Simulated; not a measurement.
# SrP2, HSE06: a self-consistent calculation at fixed positions

Program: an electronic-structure code (development build), plane waves with its own PAW datasets. The cell is a known structure type with other elements put in, at an estimated volume. It was generated, and needn't be a real material.

## Input

Lengths are in Å, energies in eV and positions fractional. Keys for the starting density, mixing and convergence are left out.

```yaml
crystal:
  lattice:
    - [0.0, 3.07007, 3.07007]
    - [3.07007, 0.0, 3.07007]
    - [3.07007, 3.07007, 0.0]
  atoms:
    - { symbol: Sr, position: [0.0, 0.0, 0.0] }
    - { symbol: P, position: [0.25, 0.25, 0.25] }
    - { symbol: P, position: [0.75, 0.75, 0.75] }
kpoints:
  mp_grid: { grid: [3, 3, 3], shift: [0, 0, 0] }
magnetization:
  spin_polarized: false
scf:
  occupations: { method: fermi_dirac }
hamiltonian:
  pseudopotentials: { kind: paw }
  xc: hse06
basis:
  ecutwfc: 420
```

## Result

The hybrid ran on the mesh above. Its free energy and density were then corrected to a 5×5×5 mesh, by adding the change that a PBE run showed between the two meshes.

- Free energy: -5056.5345 eV per cell, -1685.5115 eV per atom (its zero depends on the PAW datasets)
- Valence electrons: 20
- k-points at the start of the run: 4
- Spin: not polarised

Electrons near each atom are the smooth valence density's integral over a sphere (radii in Å: Sr 1.40, P 1.39). The spheres may overlap, only waves up to 11 Å⁻¹ are summed, and the values aren't ionic charges.

| Atom | Electrons |
|---|---|
| Sr 1 | 8.60 |
| P 2 | 4.38 |
| P 3 | 4.38 |

Long-wave Fourier components of the smooth valence density, as its integral over the cell times exp(-iG·r), in electrons:

| h k l | d, Å | Re | Im |
|---|---|---|---|
| 0 0 1 | 3.545 | 5.58 | 0.00 |
| 0 1 0 | 3.545 | 5.58 | 0.00 |
| 1 0 0 | 3.545 | 5.58 | 0.00 |
| 1 1 1 | 3.545 | 5.58 | 0.00 |
| 0 1 1 | 3.070 | 1.15 | 0.00 |
| 1 0 1 | 3.070 | 1.15 | 0.00 |
| 1 1 0 | 3.070 | 1.15 | 0.00 |
| 0 1 -1 | 2.171 | 3.82 | 0.00 |
| 1 0 -1 | 2.171 | 3.82 | 0.00 |
| 1 1 2 | 2.171 | 3.82 | 0.00 |
| 1 -1 0 | 2.171 | 3.82 | 0.00 |
| 1 2 1 | 2.171 | 3.82 | 0.00 |
| 2 1 1 | 2.171 | 3.82 | 0.00 |
| 0 1 2 | 1.851 | 1.85 | 0.00 |

This state isn't known to be the ground state.
